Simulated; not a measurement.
# Ge2Al2Sr3, r2SCAN: a self-consistent calculation at fixed positions

Program: an electronic-structure code (development build), plane waves with its own PAW datasets. The cell is a known structure type with other elements put in, at an estimated volume. It was generated, and needn't be a real material.

## Input

Lengths are in Å, energies in eV and positions fractional. Keys for the starting density, mixing and convergence are left out.

```yaml
crystal:
  lattice:
    - [0.0, 0.0, 4.834251]
    - [4.077803, 0.0, 0.0]
    - [2.038902, 9.513706, -2.417125]
  atoms:
    - { symbol: Ge, position: [0.361, 0.639, 0.722] }
    - { symbol: Ge, position: [0.639, 0.361, 0.278] }
    - { symbol: Al, position: [0.434, 0.066, 0.868] }
    - { symbol: Al, position: [0.566, 0.934, 0.132] }
    - { symbol: Sr, position: [0.0, 0.5, 0.0] }
    - { symbol: Sr, position: [0.185, 0.815, 0.37] }
    - { symbol: Sr, position: [0.815, 0.185, 0.63] }
kpoints:
  mp_grid: { grid: [4, 5, 2], shift: [0.0, 0.5, 0.0] }
magnetization:
  spin_polarized: false
scf:
  occupations: { method: fermi_dirac }
  lower_state_search: "off"
hamiltonian:
  pseudopotentials: { kind: paw }
  xc: r2scan
basis:
  ecutwfc: 500
```

## Result

- Free energy: -20356.1105 eV per cell, -2908.0158 eV per atom (its zero depends on the PAW datasets)
- Energy extrapolated to zero smearing: -20356.0804 eV per cell
- Valence electrons: 64
- k-points at the start of the run: 22
- Spin: not polarised

Electrons near each atom are the smooth valence density's integral over a sphere (radii in Å: Ge 1.40, Al 1.40, Sr 1.40). The spheres may overlap, only waves up to 11 Å⁻¹ are summed, and the values aren't ionic charges.

| Atom | Electrons |
|---|---|
| Ge 1 | 13.10 |
| Ge 2 | 13.10 |
| Al 3 | 2.24 |
| Al 4 | 2.24 |
| Sr 5 | 8.08 |
| Sr 6 | 8.05 |
| Sr 7 | 8.05 |

Long-wave Fourier components of the smooth valence density, as its integral over the cell times exp(-iG·r), in electrons:

| h k l | d, Å | Re | Im |
|---|---|---|---|
| 0 0 1 | 9.514 | -4.47 | 0.00 |
| 0 0 2 | 4.757 | -16.7 | 0.00 |
| 1 0 -1 | 4.685 | -5.85 | 0.00 |
| 1 0 0 | 4.685 | -5.85 | 0.00 |
| 0 1 0 | 3.987 | -13.4 | 0.00 |
| 0 1 1 | 3.987 | -13.4 | 0.00 |
| 1 0 1 | 3.845 | 13.3 | 0.00 |
| 1 0 -2 | 3.845 | 13.3 | 0.00 |
| 0 1 2 | 3.430 | 3.60 | 0.00 |
| 0 1 -1 | 3.430 | 3.60 | 0.00 |
| 0 0 3 | 3.171 | 22.0 | 0.00 |
| 1 1 0 | 3.117 | 23.6 | 0.00 |
| 1 -1 -1 | 3.117 | 23.6 | 0.00 |
| 1 0 2 | 2.990 | 19.8 | 0.00 |

This state isn't known to be the ground state.
